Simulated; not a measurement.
# Te3LuSi, r2SCAN: a self-consistent calculation at fixed positions

Program: an electronic-structure code (development build), plane waves with its own PAW datasets. The cell is a known structure type with other elements put in, then strained and with its atoms displaced. It was generated, and needn't be a real material.

## Input

Lengths are in Å, energies in eV and positions fractional. Keys for the starting density, mixing and convergence are left out.

```yaml
crystal:
  lattice:
    - [4.971093, 0.209996, 0.117847]
    - [0.209996, 5.175855, 0.192358]
    - [0.117847, 0.192358, 5.06437]
  atoms:
    - { symbol: Te, position: [0.99847, 0.563308, 0.514214] }
    - { symbol: Te, position: [0.505092, 0.977072, 0.498803] }
    - { symbol: Te, position: [0.495638, 0.500136, 0.033761] }
    - { symbol: Lu, position: [0.995728, 0.947593, 0.964163] }
    - { symbol: Si, position: [0.505551, 0.54759, 0.557822] }
kpoints:
  mp_grid: { grid: [4, 4, 4], shift: [0.0, 0.5, 0.0] }
magnetization:
  spin_polarized: false
scf:
  occupations: { method: fermi_dirac }
  lower_state_search: "off"
hamiltonian:
  pseudopotentials: { kind: paw }
  xc: r2scan
basis:
  ecutwfc: 500
```

## Result

- Free energy: -36366.3042 eV per cell, -7273.2608 eV per atom (its zero depends on the PAW datasets)
- Energy extrapolated to zero smearing: -36366.2793 eV per cell
- Valence electrons: 77
- k-points at the start of the run: 32
- Spin: not polarised

Electrons near each atom are the smooth valence density's integral over a sphere (radii in Å: Te 1.40, Lu 1.40, Si 1.40). The spheres may overlap, only waves up to 11 Å⁻¹ are summed, and the values aren't ionic charges.

| Atom | Electrons |
|---|---|
| Te 1 | 14.35 |
| Te 2 | 14.42 |
| Te 3 | 14.32 |
| Lu 4 | 22.59 |
| Si 5 | 4.02 |

Long-wave Fourier components of the smooth valence density, as its integral over the cell times exp(-iG·r), in electrons:

| h k l | d, Å | Re | Im |
|---|---|---|---|
| 0 1 0 | 5.152 | 5.52 | 14.6 |
| 0 0 1 | 5.050 | 5.07 | 3.99 |
| 1 0 0 | 4.955 | 5.69 | 0.82 |
| 0 1 1 | 3.744 | 5.36 | 4.51 |
| 1 1 0 | 3.724 | 9.15 | 9.42 |
| 1 0 1 | 3.614 | 8.95 | 6.65 |
| 0 1 -1 | 3.483 | 8.98 | -4.82 |
| 1 0 -1 | 3.464 | 9.16 | -7.11 |
| 1 -1 0 | 3.437 | 9.35 | -7.20 |
| 1 1 1 | 3.125 | 41.6 | 5.37 |
| 1 1 -1 | 2.884 | 42.1 | 2.64 |
| 1 -1 -1 | 2.866 | 39.1 | -4.22 |
| 1 -1 1 | 2.817 | 41.4 | -1.55 |
| 0 2 0 | 2.576 | 34.3 | 5.69 |

This state isn't known to be the ground state.
